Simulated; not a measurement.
# Co4Pu2, PBE: a self-consistent calculation at fixed positions

Program: an electronic-structure code (development build), plane waves with its own PAW datasets. The cell matches entry 1524238 of the Crystallography Open Database, at 1.024 times its volume per atom.

## Input

Lengths are in Å, energies in eV and positions fractional. Keys for the starting density, mixing and convergence are left out.

```yaml
crystal:
  lattice:
    - [0.0, 3.54857446, 3.54857446]
    - [3.54857446, 0.0, 3.54857446]
    - [3.54857446, 3.54857446, 0.0]
  atoms:
    - { symbol: Co, position: [0.625, 0.625, 0.625], spin: 3.0 }
    - { symbol: Co, position: [0.125, 0.625, 0.625], spin: 3.0 }
    - { symbol: Co, position: [0.625, 0.625, 0.125], spin: 3.0 }
    - { symbol: Co, position: [0.625, 0.125, 0.625], spin: 3.0 }
    - { symbol: Pu, position: [0.0, 0.0, 0.0], spin: 5.0 }
    - { symbol: Pu, position: [0.25, 0.25, 0.25], spin: 5.0 }
kpoints:
  mp_grid: { grid: [5, 5, 5], shift: [0.0, 0.0, 0.0] }
magnetization:
  spin_polarized: true
scf:
  occupations: { method: fermi_dirac }
hamiltonian:
  pseudopotentials: { kind: paw }
  xc: pbe
basis:
  ecutwfc: 420
```

## Result

- Free energy: -50649.3929 eV per cell, -8441.5655 eV per atom (its zero depends on the PAW datasets)
- Energy extrapolated to zero smearing: -50649.1578 eV per cell
- Valence electrons: 100
- k-points at the start of the run: 10
- Spin: collinear
- Total spin moment of the cell: about 6.4 μB

Electrons near each atom are the smooth valence density's integral over a sphere (radii in Å: Co 1.39, Pu 1.40). The spheres may overlap, only waves up to 11 Å⁻¹ are summed, and the values aren't ionic charges. The spin moments are the program's own, from other spheres that don't overlap.

| Atom | Electrons | Spin moment, μB |
|---|---|---|
| Co 1 | 16.90 | -1.13 |
| Co 2 | 16.90 | -1.13 |
| Co 3 | 16.90 | -1.13 |
| Co 4 | 16.90 | -1.13 |
| Pu 5 | 13.40 | 4.78 |
| Pu 6 | 13.40 | 4.78 |

Long-wave Fourier components of the smooth valence density, as the integral over the cell of the density times exp(-iG·r), in electrons:

| h k l | d, Å | Re | Im |
|---|---|---|---|
| 0 1 0 | 4.098 | -9.94 | 9.94 |
| 1 0 0 | 4.098 | -9.94 | 9.94 |
| 0 0 1 | 4.098 | -9.94 | 9.94 |
| 1 1 1 | 4.098 | -9.94 | -9.94 |
| 1 -1 0 | 2.509 | 11.2 | 0.00 |
| 0 1 -1 | 2.509 | 11.2 | 0.00 |
| 1 0 -1 | 2.509 | 11.2 | 0.00 |
| 1 2 1 | 2.509 | 11.2 | 0.00 |
| 2 1 1 | 2.509 | 11.2 | 0.00 |
| 1 1 2 | 2.509 | 11.2 | 0.00 |
| 0 2 1 | 2.140 | 18.3 | 18.3 |
| 1 2 0 | 2.140 | 18.3 | 18.3 |
| 1 -1 1 | 2.140 | 18.3 | -18.3 |
| 1 -1 -1 | 2.140 | 18.3 | 18.3 |

This state isn't known to be the ground state. An open f shell has many self-consistent states, and a run often ends in a higher one.
